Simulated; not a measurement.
# Ag5Te4Rb2, r2SCAN: a self-consistent calculation at fixed positions

Program: an electronic-structure code (development build), plane waves with its own PAW datasets. The cell is a crystal's, with a point defect. It was generated, and needn't be a real material.

## Input

Lengths are in Å, energies in eV and positions fractional. Keys for the starting density, mixing and convergence are left out.

```yaml
crystal:
  lattice:
    - [-0.003756, 4.699045, -0.024743]
    - [8.956783, -2.356659, 0.036733]
    - [3.637894, 0.042281, -8.633588]
  atoms:
    - { symbol: Ag, position: [0.678156, 0.358189, 0.540451] }
    - { symbol: Ag, position: [0.24488, 0.608439, 0.492756] }
    - { symbol: Te, position: [0.527148, 0.065024, 0.730628] }
    - { symbol: Te, position: [0.481859, 0.961449, 0.234801] }
    - { symbol: Te, position: [0.19883, 0.395753, 0.334427] }
    - { symbol: Te, position: [0.832024, 0.623748, 0.679132] }
    - { symbol: Ag, position: [0.124318, 0.10751, 0.595282] }
    - { symbol: Ag, position: [0.024704, 0.903727, 0.365509] }
    - { symbol: Rb, position: [0.123645, 0.298709, 0.963962] }
    - { symbol: Rb, position: [0.851706, 0.709618, 0.067917] }
    - { symbol: Ag, position: [0.583454, 0.168754, 0.385462] }
kpoints:
  mp_grid: { grid: [4, 2, 2], shift: [0.5, 0.0, 0.0] }
magnetization:
  spin_polarized: false
scf:
  occupations: { method: fermi_dirac }
  lower_state_search: "off"
hamiltonian:
  pseudopotentials: { kind: paw }
  xc: r2scan
basis:
  ecutwfc: 500
```

## Result

- Free energy: -72557.5436 eV per cell, -6596.1403 eV per atom (its zero depends on the PAW datasets)
- Energy extrapolated to zero smearing: -72557.4596 eV per cell
- Valence electrons: 177
- k-points at the start of the run: 8
- Spin: not polarised

Electrons near each atom are the smooth valence density's integral over a sphere (radii in Å: Ag 1.40, Te 1.40, Rb 1.40). The spheres may overlap, only waves up to 11 Å⁻¹ are summed, and the values aren't ionic charges.

| Atom | Electrons |
|---|---|
| Ag 1 | 18.14 |
| Ag 2 | 18.00 |
| Te 3 | 14.35 |
| Te 4 | 14.33 |
| Te 5 | 14.14 |
| Te 6 | 14.08 |
| Ag 7 | 18.29 |
| Ag 8 | 18.22 |
| Rb 9 | 7.44 |
| Rb 10 | 7.44 |
| Ag 11 | 18.09 |

Long-wave Fourier components of the smooth valence density, as its integral over the cell times exp(-iG·r), in electrons:

| h k l | d, Å | Re | Im |
|---|---|---|---|
| 0 0 1 | 8.643 | -75.1 | -12.3 |
| 0 1 0 | 8.262 | 13.6 | -20.0 |
| 0 1 1 | 7.618 | 7.59 | 6.00 |
| 0 1 -1 | 5.074 | -1.16 | 25.6 |
| 0 1 2 | 4.633 | -23.5 | -2.28 |
| 1 -1 0 | 4.526 | -14.1 | -23.7 |
| 1 0 0 | 4.513 | 0.06 | -6.86 |
| 0 2 1 | 4.455 | 28.5 | 13.1 |
| 0 0 2 | 4.322 | 6.21 | 4.11 |
| 1 0 1 | 4.205 | -14.6 | 11.3 |
| 1 -1 -1 | 4.177 | -4.26 | 10.1 |
| 0 2 0 | 4.131 | 12.9 | -16.5 |
| 1 -1 1 | 3.861 | 21.3 | 22.3 |
| 1 0 -1 | 3.824 | 13.6 | 4.17 |

This state isn't known to be the ground state.
